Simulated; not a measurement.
# Au4CoGe2S7, PBE: a self-consistent calculation at fixed positions

Program: an electronic-structure code (development build), plane waves with its own PAW datasets. The cell is a known structure type with other elements put in, at an estimated volume. It was generated, and needn't be a real material.

## Input

Lengths are in Å, energies in eV and positions fractional. Keys for the starting density, mixing and convergence are left out.

```yaml
crystal:
  lattice:
    - [0.0, 5.55221, 0.0]
    - [6.09717, -2.776105, 0.0]
    - [1.305526, 0.0, -8.563665]
  atoms:
    - { symbol: Au, position: [0.84813, 0.28606, 0.06588] }
    - { symbol: Au, position: [0.56207, 0.71394, 0.93412] }
    - { symbol: Au, position: [0.42234, 0.42308, 0.35857] }
    - { symbol: Au, position: [0.99926, 0.57692, 0.64143] }
    - { symbol: Co, position: [0.7206, 0.0, 0.5] }
    - { symbol: Ge, position: [0.15463, 0.85406, 0.21791] }
    - { symbol: Ge, position: [0.30057, 0.14594, 0.78209] }
    - { symbol: S, position: [0.9762, 0.0, 0.0] }
    - { symbol: S, position: [0.52938, 0.13796, 0.2833] }
    - { symbol: S, position: [0.39142, 0.86204, 0.7167] }
    - { symbol: S, position: [0.23755, 0.5685, 0.148] }
    - { symbol: S, position: [0.66905, 0.4315, 0.852] }
    - { symbol: S, position: [0.82562, 0.71484, 0.4197] }
    - { symbol: S, position: [0.11078, 0.28516, 0.5803] }
kpoints:
  mp_grid: { grid: [4, 3, 2], shift: [0.0, 0.5, 0.0] }
magnetization:
  spin_polarized: false
scf:
  occupations: { method: cold, width: 0.0287 }
  lower_state_search: "off"
hamiltonian:
  pseudopotentials: { kind: paw }
  xc: pbe
basis:
  ecutwfc: 420
```

## Result

- Free energy: -72627.0610 eV per cell, -5187.6472 eV per atom (its zero depends on the PAW datasets)
- Energy extrapolated to zero smearing: -72627.0607 eV per cell
- Valence electrons: 163
- k-points at the start of the run: 14
- Spin: not polarised

Electrons near each atom are the smooth valence density's integral over a sphere (radii in Å: Au 1.40, Co 1.39, Ge 1.40, S 1.32). The spheres may overlap, only waves up to 11 Å⁻¹ are summed, and the values aren't ionic charges.

| Atom | Electrons |
|---|---|
| Au 1 | 18.02 |
| Au 2 | 18.02 |
| Au 3 | 18.03 |
| Au 4 | 18.03 |
| Co 5 | 16.35 |
| Ge 6 | 13.04 |
| Ge 7 | 13.04 |
| S 8 | 5.42 |
| S 9 | 5.47 |
| S 10 | 5.47 |
| S 11 | 5.55 |
| S 12 | 5.55 |
| S 13 | 5.46 |
| S 14 | 5.46 |

Long-wave Fourier components of the smooth valence density, as its integral over the cell times exp(-iG·r), in electrons:

| h k l | d, Å | Re | Im |
|---|---|---|---|
| 0 0 1 | 8.564 | -0.73 | 0.00 |
| 0 1 0 | 6.027 | -6.13 | 0.00 |
| 0 1 1 | 5.321 | -5.83 | 0.00 |
| 1 0 0 | 5.043 | -3.24 | 4.56 |
| 1 -1 0 | 5.043 | -3.24 | 4.56 |
| 0 1 -1 | 4.613 | 3.39 | 0.00 |
| 1 0 1 | 4.471 | -3.86 | 4.97 |
| 1 -1 -1 | 4.471 | -3.86 | 4.98 |
| 0 0 2 | 4.282 | 6.38 | 0.00 |
| 1 0 -1 | 4.231 | -1.10 | -0.53 |
| 1 -1 1 | 4.231 | -1.10 | -0.53 |
| 0 1 2 | 3.769 | 1.67 | 0.00 |
| 1 0 2 | 3.370 | 2.32 | -0.69 |
| 1 -1 -2 | 3.370 | 2.32 | -0.69 |

This state isn't known to be the ground state.
